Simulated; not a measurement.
# SnCl4, PBE: a self-consistent calculation at fixed positions

Program: an electronic-structure code (development build), plane waves with its own PAW datasets. The cell is a known structure type with other elements put in, then strained and with its atoms displaced. It was generated, and needn't be a real material.

## Input

Lengths are in Å, energies in eV and positions fractional. Keys for the starting density, mixing and convergence are left out.

```yaml
crystal:
  lattice:
    - [5.140019, 0.051419, 0.017066]
    - [0.051419, 5.483179, 0.018727]
    - [0.017066, 0.018727, 5.393375]
  atoms:
    - { symbol: Sn, position: [0.027648, 0.013926, 0.995426] }
    - { symbol: Cl, position: [0.23732, 0.227669, 0.285813] }
    - { symbol: Cl, position: [0.836835, 0.820316, 0.248654] }
    - { symbol: Cl, position: [0.279863, 0.682501, 0.716444] }
    - { symbol: Cl, position: [0.725765, 0.255273, 0.757955] }
kpoints:
  mp_grid: { grid: [4, 4, 4], shift: [0.5, 0.0, 0.5] }
magnetization:
  spin_polarized: false
scf:
  occupations: { method: fermi_dirac }
  lower_state_search: "off"
hamiltonian:
  pseudopotentials: { kind: paw }
  xc: pbe
basis:
  ecutwfc: 420
```

## Result

- Free energy: -10344.5697 eV per cell, -2068.9139 eV per atom (its zero depends on the PAW datasets)
- Energy extrapolated to zero smearing: -10344.5697 eV per cell
- Valence electrons: 42
- k-points at the start of the run: 32
- Spin: not polarised

Electrons near each atom are the smooth valence density's integral over a sphere (radii in Å: Sn 1.40, Cl 1.28). The spheres may overlap, only waves up to 11 Å⁻¹ are summed, and the values aren't ionic charges.

| Atom | Electrons |
|---|---|
| Sn 1 | 12.66 |
| Cl 2 | 6.24 |
| Cl 3 | 6.51 |
| Cl 4 | 6.08 |
| Cl 5 | 6.16 |

Long-wave Fourier components of the smooth valence density, as its integral over the cell times exp(-iG·r), in electrons:

| h k l | d, Å | Re | Im |
|---|---|---|---|
| 0 1 0 | 5.482 | 11.9 | -1.93 |
| 0 0 1 | 5.393 | 9.14 | 0.33 |
| 1 0 0 | 5.139 | 12.3 | -2.67 |
| 0 1 1 | 3.858 | 9.78 | -5.28 |
| 0 1 -1 | 3.832 | 9.46 | 3.44 |
| 1 1 0 | 3.786 | 11.2 | 1.94 |
| 1 0 1 | 3.732 | 8.57 | -3.33 |
| 1 -1 0 | 3.714 | 9.97 | 0.27 |
| 1 0 -1 | 3.709 | 9.81 | 4.48 |
| 1 1 1 | 3.113 | 9.31 | 10.9 |
| 1 1 -1 | 3.085 | 7.02 | -14.6 |
| 1 -1 1 | 3.059 | 5.99 | -14.5 |
| 1 -1 -1 | 3.059 | 9.97 | 12.3 |
| 0 2 0 | 2.741 | -2.41 | -1.92 |

This state isn't known to be the ground state.
